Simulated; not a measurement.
# Cu2Rh4S8, r2SCAN: a self-consistent calculation at fixed positions

Program: an electronic-structure code (development build), plane waves with its own PAW datasets. The cell is strained, with displaced atoms. It was generated, and needn't be a real material.

## Input

Lengths are in Å, energies in eV and positions fractional. Keys for the starting density, mixing and convergence are left out.

```yaml
crystal:
  lattice:
    - [-0.007571, 4.889721, 4.896498]
    - [4.899097, -0.007715, 4.896642]
    - [4.896767, 4.887536, -0.005386]
  atoms:
    - { symbol: Cu, position: [0.98831, 0.995944, 0.005442] }
    - { symbol: Cu, position: [0.259308, 0.255619, 0.246384] }
    - { symbol: Rh, position: [0.621412, 0.616431, 0.635433] }
    - { symbol: Rh, position: [0.129774, 0.631393, 0.618607] }
    - { symbol: Rh, position: [0.624995, 0.608582, 0.14309] }
    - { symbol: Rh, position: [0.633658, 0.133178, 0.623911] }
    - { symbol: S, position: [0.390094, 0.403457, 0.365776] }
    - { symbol: S, position: [0.381555, 0.867686, 0.882143] }
    - { symbol: S, position: [0.367135, 0.383261, 0.859504] }
    - { symbol: S, position: [0.87243, 0.40056, 0.871484] }
    - { symbol: S, position: [0.843052, 0.384204, 0.373152] }
    - { symbol: S, position: [0.852238, 0.855587, 0.89454] }
    - { symbol: S, position: [0.384828, 0.835427, 0.397612] }
    - { symbol: S, position: [0.841374, 0.864529, 0.416113] }
kpoints:
  mp_grid: { grid: [3, 3, 3], shift: [0.0, 0.5, 0.0] }
magnetization:
  spin_polarized: false
scf:
  occupations: { method: fermi_dirac, width: 0.1126 }
  lower_state_search: "off"
hamiltonian:
  pseudopotentials: { kind: paw }
  xc: r2scan
basis:
  ecutwfc: 500
```

## Result

- Free energy: -46177.4226 eV per cell, -3298.3873 eV per atom (its zero depends on the PAW datasets)
- Energy extrapolated to zero smearing: -46177.2744 eV per cell
- Valence electrons: 154
- k-points at the start of the run: 14
- Spin: not polarised

Electrons near each atom are the smooth valence density's integral over a sphere (radii in Å: Cu 1.40, Rh 1.40, S 1.32). The spheres may overlap, only waves up to 11 Å⁻¹ are summed, and the values aren't ionic charges.

| Atom | Electrons |
|---|---|
| Cu 1 | 18.84 |
| Cu 2 | 18.73 |
| Rh 3 | 16.53 |
| Rh 4 | 16.56 |
| Rh 5 | 16.87 |
| Rh 6 | 16.47 |
| S 7 | 5.65 |
| S 8 | 5.41 |
| S 9 | 5.55 |
| S 10 | 5.50 |
| S 11 | 5.64 |
| S 12 | 5.53 |
| S 13 | 5.59 |
| S 14 | 5.52 |

Long-wave Fourier components of the smooth valence density, as its integral over the cell times exp(-iG·r), in electrons:

| h k l | d, Å | Re | Im |
|---|---|---|---|
| 0 1 0 | 5.659 | -8.78 | 5.09 |
| 1 0 0 | 5.659 | -6.94 | 6.91 |
| 0 0 1 | 5.656 | -4.81 | 2.92 |
| 1 1 1 | 5.648 | -6.30 | -3.31 |
| 0 1 1 | 4.902 | 0.57 | 0.15 |
| 1 1 0 | 4.899 | 4.68 | 2.95 |
| 1 0 1 | 4.893 | 1.94 | 1.27 |
| 1 0 -1 | 3.467 | 31.0 | -1.14 |
| 1 -1 0 | 3.466 | 31.0 | -0.31 |
| 0 1 -1 | 3.464 | 31.2 | -2.49 |
| 1 2 1 | 3.463 | 31.3 | 2.14 |
| 2 1 1 | 3.460 | 30.7 | -1.48 |
| 1 1 2 | 3.459 | 30.9 | 1.12 |
| 1 -1 -1 | 2.957 | 30.0 | 29.4 |

This state isn't known to be the ground state.
